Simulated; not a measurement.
# Pb2Al2C4, PBE: a self-consistent calculation at fixed positions

Program: an electronic-structure code (development build), plane waves with its own PAW datasets. The cell is a known structure type with other elements put in, at an estimated volume. It was generated, and needn't be a real material.

## Input

Lengths are in Å, energies in eV and positions fractional. Keys for the starting density, mixing and convergence are left out.

```yaml
crystal:
  lattice:
    - [3.084497, 0.0, 0.0]
    - [-1.542249, 2.671256, 0.0]
    - [0.0, 0.0, 12.119421]
  atoms:
    - { symbol: Pb, position: [0.3333, 0.6667, 0.25] }
    - { symbol: Pb, position: [0.6666, 0.3333, 0.75] }
    - { symbol: Al, position: [0.0, 0.0, 0.0] }
    - { symbol: Al, position: [0.0, 0.0, 0.5] }
    - { symbol: C, position: [0.3333, 0.6667, 0.0765] }
    - { symbol: C, position: [0.6666, 0.3333, 0.5765] }
    - { symbol: C, position: [0.3333, 0.6667, 0.4235] }
    - { symbol: C, position: [0.6667, 0.3334, 0.9235] }
kpoints:
  mp_grid: { grid: [7, 7, 2], shift: [0.0, 0.0, 0.0] }
magnetization:
  spin_polarized: false
scf:
  occupations: { method: gaussian, width: 0.0689 }
  lower_state_search: "off"
hamiltonian:
  pseudopotentials: { kind: paw }
  xc: pbe
basis:
  ecutwfc: 420
```

## Result

- Free energy: -25878.0392 eV per cell, -3234.7549 eV per atom (its zero depends on the PAW datasets)
- Energy extrapolated to zero smearing: -25878.0354 eV per cell
- Valence electrons: 50
- k-points at the start of the run: 50
- Spin: not polarised

Electrons near each atom are the smooth valence density's integral over a sphere (radii in Å: Pb 1.40, Al 1.40, C 1.06). The spheres may overlap, only waves up to 11 Å⁻¹ are summed, and the values aren't ionic charges.

| Atom | Electrons |
|---|---|
| Pb 1 | 12.43 |
| Pb 2 | 12.43 |
| Al 3 | 3.44 |
| Al 4 | 3.44 |
| C 5 | 3.82 |
| C 6 | 3.82 |
| C 7 | 3.82 |
| C 8 | 3.82 |

Long-wave Fourier components of the smooth valence density, as its integral over the cell times exp(-iG·r), in electrons:

| h k l | d, Å | Re | Im |
|---|---|---|---|
| 0 0 2 | 6.060 | -11.1 | 0.00 |
| 0 0 4 | 3.030 | 12.8 | 0.00 |
| 0 1 0 | 2.671 | -10.1 | 0.00 |
| 1 -1 0 | 2.671 | -10.1 | 0.00 |
| 1 0 0 | 2.671 | -10.1 | 0.00 |
| 0 1 1 | 2.609 | 14.2 | 0.00 |
| 0 1 -1 | 2.609 | -14.2 | 0.00 |
| 1 -1 1 | 2.609 | 14.2 | 0.00 |
| 1 -1 -1 | 2.609 | -14.2 | 0.00 |
| 1 0 1 | 2.609 | -14.2 | 0.00 |
| 1 0 -1 | 2.609 | 14.2 | 0.00 |
| 0 1 2 | 2.444 | 4.03 | 0.00 |
| 0 1 -2 | 2.444 | 4.03 | 0.00 |
| 1 -1 2 | 2.444 | 4.04 | 0.00 |

This state isn't known to be the ground state.
